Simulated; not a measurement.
# PtSnHf, r2SCANh: a self-consistent calculation at fixed positions

Program: an electronic-structure code (development build), plane waves with its own PAW datasets. The cell is strained, with displaced atoms. It was generated, and needn't be a real material.

## Input

Lengths are in Å, energies in eV and positions fractional. Keys for the starting density, mixing and convergence are left out.

```yaml
crystal:
  lattice:
    - [0.037357, 3.233132, 3.25105]
    - [3.296161, 0.011322, 3.277085]
    - [3.284267, 3.247274, 0.023215]
  atoms:
    - { symbol: Pt, position: [0.48581, 0.540521, 0.414399] }
    - { symbol: Sn, position: [0.049605, 0.004446, 0.893039] }
    - { symbol: Hf, position: [0.251397, 0.290082, 0.233421] }
kpoints:
  mp_grid: { grid: [3, 3, 3], shift: [0, 0, 0] }
magnetization:
  spin_polarized: false
scf:
  occupations: { method: fermi_dirac }
hamiltonian:
  pseudopotentials: { kind: paw }
  xc: r2scanh
basis:
  ecutwfc: 500
```

## Result

The hybrid ran on the mesh above. Its free energy and density were then corrected to a 5×5×5 mesh, by adding the change that an r2SCAN run showed between the two meshes.

- Free energy: -34305.1228 eV per cell, -11435.0409 eV per atom (its zero depends on the PAW datasets)
- Valence electrons: 58
- k-points at the start of the run: 14
- Spin: not polarised

Electrons near each atom are the smooth valence density's integral over a sphere (radii in Å: Pt 1.40, Sn 1.40, Hf 1.40). The spheres may overlap, only waves up to 11 Å⁻¹ are summed, and the values aren't ionic charges.

| Atom | Electrons |
|---|---|
| Pt 1 | 17.03 |
| Sn 2 | 12.49 |
| Hf 3 | 24.15 |

Long-wave Fourier components of the smooth valence density, as the integral over the cell of the density times exp(-iG·r), in electrons:

| h k l | d, Å | Re | Im |
|---|---|---|---|
| 1 1 1 | 3.783 | 0.18 | 17.9 |
| 0 1 0 | 3.766 | -7.82 | -16.0 |
| 0 0 1 | 3.748 | -1.59 | -20.2 |
| 1 0 0 | 3.726 | -3.84 | -23.7 |
| 0 1 1 | 3.271 | 0.13 | 11.3 |
| 1 1 0 | 3.252 | 2.10 | -0.11 |
| 1 0 1 | 3.235 | -0.62 | 8.23 |
| 1 2 1 | 2.324 | 27.1 | -2.77 |
| 1 1 2 | 2.309 | 22.3 | 10.9 |
| 0 1 -1 | 2.294 | 23.3 | -14.5 |
| 2 1 1 | 2.292 | 27.2 | 1.36 |
| 1 -1 0 | 2.291 | 27.0 | 4.31 |
| 1 0 -1 | 2.289 | 24.4 | -10.1 |
| 1 2 2 | 1.982 | -5.71 | -11.0 |

This state isn't known to be the ground state.
